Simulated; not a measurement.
# Rh4La2, LDA: a self-consistent calculation at fixed positions

Program: an electronic-structure code (development build), plane waves with its own PAW datasets. The cell matches entry 1539384 of the Crystallography Open Database, at 0.967 times its volume per atom.

## Input

Lengths are in Å, energies in eV and positions fractional. Keys for the starting density, mixing and convergence are left out.

```yaml
crystal:
  lattice:
    - [0.0, 3.77209725, 3.77209725]
    - [3.77209725, 0.0, 3.77209725]
    - [3.77209725, 3.77209725, 0.0]
  atoms:
    - { symbol: Rh, position: [0.625, 0.625, 0.625] }
    - { symbol: Rh, position: [0.125, 0.625, 0.625] }
    - { symbol: Rh, position: [0.625, 0.625, 0.125] }
    - { symbol: Rh, position: [0.625, 0.125, 0.625] }
    - { symbol: La, position: [0.0, 0.0, 0.0] }
    - { symbol: La, position: [0.25, 0.25, 0.25] }
kpoints:
  mp_grid: { grid: [4, 4, 4], shift: [0.0, 0.0, 0.0] }
magnetization:
  spin_polarized: false
scf:
  occupations: { method: fermi_dirac }
  lower_state_search: "off"
hamiltonian:
  pseudopotentials: { kind: paw }
  xc: lda
basis:
  ecutwfc: 420
```

## Result

- Free energy: -37270.9214 eV per cell, -6211.8202 eV per atom (its zero depends on the PAW datasets)
- Energy extrapolated to zero smearing: -37270.8538 eV per cell
- Valence electrons: 90
- k-points at the start of the run: 8
- Spin: not polarised

Electrons near each atom are the smooth valence density's integral over a sphere (radii in Å: Rh 1.40, La 1.40). The spheres may overlap, only waves up to 11 Å⁻¹ are summed, and the values aren't ionic charges.

| Atom | Electrons |
|---|---|
| Rh 1 | 16.44 |
| Rh 2 | 16.44 |
| Rh 3 | 16.44 |
| Rh 4 | 16.44 |
| La 5 | 8.42 |
| La 6 | 8.42 |

Long-wave Fourier components of the smooth valence density, as its integral over the cell times exp(-iG·r), in electrons:

| h k l | d, Å | Re | Im |
|---|---|---|---|
| 0 0 1 | 4.356 | -12.6 | 12.6 |
| 0 1 0 | 4.356 | -12.6 | 12.6 |
| 1 0 0 | 4.356 | -12.6 | 12.6 |
| 1 1 1 | 4.356 | -12.6 | -12.6 |
| 0 1 -1 | 2.667 | 6.28 | 0.00 |
| 1 0 -1 | 2.667 | 6.28 | 0.00 |
| 1 1 2 | 2.667 | 6.28 | 0.00 |
| 1 2 1 | 2.667 | 6.28 | 0.00 |
| 1 -1 0 | 2.667 | 6.28 | 0.00 |
| 2 1 1 | 2.667 | 6.28 | 0.00 |
| 0 1 2 | 2.275 | 13.5 | 13.5 |
| 0 2 1 | 2.275 | 13.5 | 13.5 |
| 1 0 2 | 2.275 | 13.5 | 13.5 |
| 1 1 -1 | 2.275 | 13.5 | -13.5 |

This state isn't known to be the ground state.
